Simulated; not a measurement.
# Mo2Al2B2, PBE: a self-consistent calculation at fixed positions

Program: an electronic-structure code (development build), plane waves with its own PAW datasets. The cell is disordered. It was generated, and needn't be a real material.

## Input

Lengths are in Å, energies in eV and positions fractional. Keys for the starting density, mixing and convergence are left out.

```yaml
crystal:
  lattice:
    - [3.924512, 0.049875, -1.970506]
    - [-0.657807, 5.075891, 0.298677]
    - [0.91238, -0.884211, 3.182742]
  atoms:
    - { symbol: Mo, position: [0.216408, 0.633378, 0.004042] }
    - { symbol: Mo, position: [0.696279, 0.806037, 0.695875] }
    - { symbol: Al, position: [0.172915, 0.177235, 0.127389] }
    - { symbol: Al, position: [0.546457, 0.261294, 0.725005] }
    - { symbol: B, position: [0.889829, 0.450918, 0.354803] }
    - { symbol: B, position: [0.154836, 0.952231, 0.54369] }
kpoints:
  mp_grid: { grid: [4, 4, 6], shift: [0.0, 0.0, 0.0] }
magnetization:
  spin_polarized: false
scf:
  occupations: { method: fermi_dirac }
  lower_state_search: "off"
hamiltonian:
  pseudopotentials: { kind: paw }
  xc: pbe
basis:
  ecutwfc: 420
```

## Result

- Free energy: -11294.6919 eV per cell, -1882.4487 eV per atom (its zero depends on the PAW datasets)
- Energy extrapolated to zero smearing: -11294.6330 eV per cell
- Valence electrons: 40
- k-points at the start of the run: 52
- Spin: not polarised

Electrons near each atom are the smooth valence density's integral over a sphere (radii in Å: Mo 1.40, Al 1.40, B 1.15). The spheres may overlap, only waves up to 11 Å⁻¹ are summed, and the values aren't ionic charges.

| Atom | Electrons |
|---|---|
| Mo 1 | 13.04 |
| Mo 2 | 12.93 |
| Al 3 | 3.19 |
| Al 4 | 2.83 |
| B 5 | 2.89 |
| B 6 | 3.17 |

Long-wave Fourier components of the smooth valence density, as the integral over the cell of the density times exp(-iG·r), in electrons:

| h k l | d, Å | Re | Im |
|---|---|---|---|
| 0 1 0 | 4.901 | -2.90 | 15.3 |
| 1 0 0 | 4.248 | 0.85 | -1.60 |
| 1 -1 0 | 3.542 | -1.12 | 7.03 |
| 0 0 1 | 3.249 | 3.52 | 7.11 |
| 0 1 -1 | 3.116 | 0.53 | -1.04 |
| 1 1 0 | 2.957 | -2.96 | 4.27 |
| 1 0 -1 | 2.908 | 7.59 | -5.89 |
| 1 1 -1 | 2.637 | 6.45 | 12.0 |
| 0 2 0 | 2.451 | -3.77 | -1.16 |
| 0 1 1 | 2.427 | -10.4 | 5.36 |
| 1 -1 1 | 2.404 | -9.61 | 7.87 |
| 1 -1 -1 | 2.384 | -2.97 | -2.36 |
| 1 0 1 | 2.344 | -3.61 | -9.21 |
| 1 -2 0 | 2.311 | 10.7 | -1.83 |

This state isn't known to be the ground state.
